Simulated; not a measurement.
# Ce2Si2Os2, a composed functional: a self-consistent calculation at fixed positions

Program: an electronic-structure code (development build), plane waves with its own PAW datasets. The cell matches entry 1536483 of the Crystallography Open Database, at 1.004 times its volume per atom.

## Input

Lengths are in Å, energies in eV and positions fractional. Keys for the starting density, mixing and convergence are left out.

```yaml
crystal:
  lattice:
    - [4.165172, 0.0, 0.0]
    - [0.0, 4.165172, 0.0]
    - [0.0, 0.0, 6.953303]
  atoms:
    - { symbol: Ce, position: [0.25, 0.25, 0.679], spin: 1.0 }
    - { symbol: Ce, position: [0.75, 0.75, 0.321], spin: 1.0 }
    - { symbol: Si, position: [0.25, 0.25, 0.175] }
    - { symbol: Si, position: [0.75, 0.75, 0.825] }
    - { symbol: Os, position: [0.75, 0.25, 0.0], spin: 2.0 }
    - { symbol: Os, position: [0.25, 0.75, 0.0], spin: 2.0 }
kpoints:
  mp_grid: { grid: [4, 4, 3], shift: [0, 0, 0] }
magnetization:
  spin_polarized: true
scf:
  occupations: { method: fermi_dirac }
hamiltonian:
  pseudopotentials: { kind: paw }
  xc:
    exchange: hjs_pbesol
    correlation: pbesol
    exx: { coeff: 0.22, omega: 0.225 }
basis:
  ecutwfc: 420
```

## Result

- Free energy: -36838.4500 eV per cell, -6139.7417 eV per atom (its zero depends on the PAW datasets)
- Energy extrapolated to zero smearing: -36838.3891 eV per cell
- Valence electrons: 64
- k-points at the start of the run: 12
- Spin: collinear
- Total spin moment of the cell: about 2.8 μB

Electrons near each atom are the smooth valence density's integral over a sphere (radii in Å: Ce 1.40, Si 1.40, Os 1.40). The spheres may overlap, only waves up to 11 Å⁻¹ are summed, and the values aren't ionic charges. The spin moments are the program's own, from other spheres that don't overlap.

| Atom | Electrons | Spin moment, μB |
|---|---|---|
| Ce 1 | 9.40 | 1.06 |
| Ce 2 | 9.40 | 1.06 |
| Si 3 | 4.00 | 0.00 |
| Si 4 | 4.00 | 0.00 |
| Os 5 | 15.24 | 0.01 |
| Os 6 | 15.24 | 0.01 |

Long-wave Fourier components of the smooth valence density, as its integral over the cell times exp(-iG·r), in electrons:

| h k l | d, Å | Re | Im |
|---|---|---|---|
| 0 0 1 | 6.953 | 23.2 | 0.00 |
| 0 1 1 | 3.573 | 7.75 | 0.00 |
| 0 1 -1 | 3.573 | -7.75 | 0.00 |
| 1 0 1 | 3.573 | 7.75 | 0.00 |
| 1 0 -1 | 3.573 | -7.75 | 0.00 |
| 0 0 2 | 3.477 | 11.6 | 0.00 |
| 1 1 0 | 2.945 | 6.98 | 0.00 |
| 1 -1 0 | 2.945 | -6.98 | 0.00 |
| 1 1 1 | 2.712 | 18.9 | 0.00 |
| 1 1 -1 | 2.712 | 18.9 | 0.00 |
| 1 -1 1 | 2.712 | -18.9 | 0.00 |
| 1 -1 -1 | 2.712 | -18.9 | 0.00 |
| 0 1 2 | 2.669 | -6.76 | 0.00 |
| 0 1 -2 | 2.669 | 6.76 | 0.00 |

This state isn't known to be the ground state. An open f shell has many self-consistent states, and a run often ends in a higher one.
